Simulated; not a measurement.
# Rb2B10Pb4, PBEsol: a self-consistent calculation at fixed positions

Program: an electronic-structure code (development build), plane waves with its own PAW datasets. The cell is a known structure type with other elements put in, then strained and with its atoms displaced. It was generated, and needn't be a real material.

## Input

Lengths are in Å, energies in eV and positions fractional. Keys for the starting density, mixing and convergence are left out.

```yaml
crystal:
  lattice:
    - [0.000273, 7.011941, -0.017105]
    - [6.734187, 0.000273, 0.180177]
    - [3.211905, 3.520853, -5.703339]
  atoms:
    - { symbol: Rb, position: [0.24867, 0.24881, 0.499814] }
    - { symbol: Rb, position: [0.747639, 0.75392, 0.494392] }
    - { symbol: B, position: [0.007436, 0.990828, 0.001361] }
    - { symbol: B, position: [0.49387, 0.500037, 0.002551] }
    - { symbol: Pb, position: [0.662043, 0.15785, 0.992251] }
    - { symbol: Pb, position: [0.162736, 0.339802, 0.997809] }
    - { symbol: Pb, position: [0.343158, 0.843886, 0.002911] }
    - { symbol: Pb, position: [0.846288, 0.6628, 0.994661] }
    - { symbol: B, position: [0.021099, 0.518404, 0.273104] }
    - { symbol: B, position: [0.524067, 0.697998, 0.27197] }
    - { symbol: B, position: [0.703684, 0.194592, 0.272769] }
    - { symbol: B, position: [0.202994, 0.031023, 0.268006] }
    - { symbol: B, position: [0.467168, 0.298844, 0.730347] }
    - { symbol: B, position: [0.971391, 0.466438, 0.727631] }
    - { symbol: B, position: [0.799053, 0.971618, 0.730515] }
    - { symbol: B, position: [0.292221, 0.799608, 0.733975] }
kpoints:
  mp_grid: { grid: [3, 3, 3], shift: [0.5, 0.5, 0.0] }
magnetization:
  spin_polarized: false
scf:
  occupations: { method: fermi_dirac }
  lower_state_search: "off"
hamiltonian:
  pseudopotentials: { kind: paw }
  xc: pbesol
basis:
  ecutwfc: 420
```

## Result

- Free energy: -54943.3481 eV per cell, -3433.9593 eV per atom (its zero depends on the PAW datasets)
- Energy extrapolated to zero smearing: -54943.2302 eV per cell
- Valence electrons: 104
- k-points at the start of the run: 14
- Spin: not polarised

Electrons near each atom are the smooth valence density's integral over a sphere (radii in Å: Rb 1.40, B 1.15, Pb 1.40). The spheres may overlap, only waves up to 11 Å⁻¹ are summed, and the values aren't ionic charges.

| Atom | Electrons |
|---|---|
| Rb 1 | 7.62 |
| Rb 2 | 7.61 |
| B 3 | 2.33 |
| B 4 | 2.30 |
| Pb 5 | 12.27 |
| Pb 6 | 12.31 |
| Pb 7 | 12.28 |
| Pb 8 | 12.28 |
| B 9 | 2.21 |
| B 10 | 2.24 |
| B 11 | 2.21 |
| B 12 | 2.26 |
| B 13 | 2.29 |
| B 14 | 2.24 |
| B 15 | 2.27 |
| B 16 | 2.25 |

Long-wave Fourier components of the smooth valence density, as its integral over the cell times exp(-iG·r), in electrons:

| h k l | d, Å | Re | Im |
|---|---|---|---|
| 1 0 1 | 6.008 | -0.34 | -0.26 |
| 1 0 0 | 5.982 | 0.23 | -0.41 |
| 0 1 0 | 5.954 | 0.83 | -0.08 |
| 0 0 1 | 5.779 | 34.0 | 0.60 |
| 0 1 1 | 5.683 | 1.03 | 0.19 |
| 1 1 1 | 4.855 | -0.88 | 0.62 |
| 1 -1 0 | 4.854 | 0.35 | 0.33 |
| 1 -1 1 | 3.796 | -16.9 | -0.65 |
| 1 1 0 | 3.783 | -17.5 | 0.43 |
| 1 1 2 | 3.654 | -18.1 | -0.33 |
| 1 -1 -1 | 3.642 | -16.9 | -0.02 |
| 2 0 1 | 3.506 | -6.38 | 0.58 |
| 0 1 -1 | 3.423 | -0.12 | 0.24 |
| 1 0 2 | 3.384 | -1.54 | -0.10 |

This state isn't known to be the ground state.
